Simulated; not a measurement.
# Lu4Mg2Si2, a composed functional: a self-consistent calculation at fixed positions

Program: an electronic-structure code (development build), plane waves with its own PAW datasets. The cell is a known structure type with other elements put in, at an estimated volume. It was generated, and needn't be a real material.

## Input

Lengths are in Å, energies in eV and positions fractional. Keys for the starting density, mixing and convergence are left out.

```yaml
crystal:
  lattice:
    - [0.0, 6.186748, 0.0]
    - [6.186748, 0.0, 0.0]
    - [3.093374, 3.093374, -5.458418]
  atoms:
    - { symbol: Lu, position: [0.375, 0.395, 0.75] }
    - { symbol: Lu, position: [0.605, 0.125, 0.25] }
    - { symbol: Lu, position: [0.875, 0.855, 0.75] }
    - { symbol: Lu, position: [0.145, 0.625, 0.25] }
    - { symbol: Mg, position: [0.5, 0.5, 0.0] }
    - { symbol: Mg, position: [0.25, 0.75, 0.5] }
    - { symbol: Si, position: [0.0, 0.0, 0.0] }
    - { symbol: Si, position: [0.75, 0.25, 0.5] }
kpoints:
  mp_grid: { grid: [4, 4, 4], shift: [0.0, 0.0, 0.0] }
magnetization:
  spin_polarized: false
scf:
  occupations: { method: fermi_dirac }
  lower_state_search: "off"
hamiltonian:
  pseudopotentials: { kind: paw }
  xc: { exchange: r2scan, correlation: pbe }
basis:
  ecutwfc: 500
```

## Result

- Free energy: -64085.0933 eV per cell, -8010.6367 eV per atom (its zero depends on the PAW datasets)
- Energy extrapolated to zero smearing: -64084.9680 eV per cell
- Valence electrons: 128
- k-points at the start of the run: 13
- Spin: not polarised

Electrons near each atom are the smooth valence density's integral over a sphere (radii in Å: Lu 1.40, Mg 1.40, Si 1.40). The spheres may overlap, only waves up to 11 Å⁻¹ are summed, and the values aren't ionic charges.

| Atom | Electrons |
|---|---|
| Lu 1 | 23.01 |
| Lu 2 | 23.01 |
| Lu 3 | 23.01 |
| Lu 4 | 23.01 |
| Mg 5 | 9.51 |
| Mg 6 | 9.51 |
| Si 7 | 3.47 |
| Si 8 | 3.47 |

Long-wave Fourier components of the smooth valence density, as its integral over the cell times exp(-iG·r), in electrons:

| h k l | d, Å | Re | Im |
|---|---|---|---|
| 0 1 0 | 5.383 | -9.68 | 9.68 |
| 0 1 1 | 5.383 | -9.68 | -9.68 |
| 1 0 0 | 5.383 | -9.68 | -9.68 |
| 1 0 1 | 5.383 | -9.68 | 9.68 |
| 1 1 0 | 3.414 | 18.2 | 72.7 |
| 1 1 2 | 3.414 | 18.2 | -72.7 |
| 1 -1 1 | 3.414 | 18.2 | 72.7 |
| 1 -1 -1 | 3.414 | 18.2 | -72.7 |
| 0 1 2 | 3.137 | -2.80 | 2.80 |
| 0 1 -1 | 3.137 | -2.80 | -2.80 |
| 1 0 2 | 3.137 | -2.80 | -2.80 |
| 1 0 -1 | 3.137 | -2.80 | 2.80 |
| 0 2 1 | 3.093 | -52.0 | 0.00 |
| 2 0 1 | 3.093 | -52.0 | 0.00 |

This state isn't known to be the ground state.
